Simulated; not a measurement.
# BaCoS3, PBE: a self-consistent calculation at fixed positions

Program: an electronic-structure code (development build), plane waves with its own PAW datasets. The cell is a known structure type with other elements put in, at an estimated volume. It was generated, and needn't be a real material.

## Input

Lengths are in Å, energies in eV and positions fractional. Keys for the starting density, mixing and convergence are left out.

```yaml
crystal:
  lattice:
    - [4.55444684, 0.0, 0.0]
    - [0.01271817, 4.55442381, 0.0]
    - [0.01271817, 0.01268414, 4.5544128]
  atoms:
    - { symbol: Ba, position: [0.0, 0.0, 0.0] }
    - { symbol: Co, position: [0.488, 0.488, 0.488] }
    - { symbol: S, position: [0.5116, 0.5116, 0.0195] }
    - { symbol: S, position: [0.0195, 0.5116, 0.5116] }
    - { symbol: S, position: [0.5116, 0.0195, 0.5116] }
kpoints:
  mp_grid: { grid: [4, 4, 4], shift: [0.5, 0.5, 0.5] }
magnetization:
  spin_polarized: false
scf:
  occupations: { method: fermi_dirac }
  lower_state_search: "off"
hamiltonian:
  pseudopotentials: { kind: paw }
  xc: pbe
basis:
  ecutwfc: 420
```

## Result

- Free energy: -13785.5504 eV per cell, -2757.1101 eV per atom (its zero depends on the PAW datasets)
- Energy extrapolated to zero smearing: -13785.4504 eV per cell
- Valence electrons: 45
- k-points at the start of the run: 10
- Spin: not polarised

Electrons near each atom are the smooth valence density's integral over a sphere (radii in Å: Ba 1.40, Co 1.39, S 1.32). The spheres may overlap, only waves up to 11 Å⁻¹ are summed, and the values aren't ionic charges.

| Atom | Electrons |
|---|---|
| Ba 1 | 7.41 |
| Co 2 | 17.21 |
| S 3 | 5.39 |
| S 4 | 5.39 |
| S 5 | 5.39 |

Long-wave Fourier components of the smooth valence density, as its integral over the cell times exp(-iG·r), in electrons:

| h k l | d, Å | Re | Im |
|---|---|---|---|
| 1 0 0 | 4.554 | -12.8 | -1.01 |
| 0 0 1 | 4.554 | -12.8 | -1.01 |
| 0 1 0 | 4.554 | -12.8 | -1.01 |
| 1 1 0 | 3.225 | 13.8 | 2.73 |
| 1 0 1 | 3.225 | 13.8 | 2.73 |
| 0 1 1 | 3.225 | 13.8 | 2.73 |
| 1 0 -1 | 3.216 | 13.8 | 0.00 |
| 0 1 -1 | 3.216 | 13.8 | 0.00 |
| 1 -1 0 | 3.216 | 13.8 | 0.00 |
| 1 1 1 | 2.637 | -2.96 | -4.37 |
| 1 1 -1 | 2.627 | -3.07 | -1.47 |
| 1 -1 1 | 2.627 | -3.07 | -1.47 |
| 1 -1 -1 | 2.627 | -3.07 | 1.47 |
| 2 0 0 | 2.277 | 16.1 | 0.90 |

This state isn't known to be the ground state.
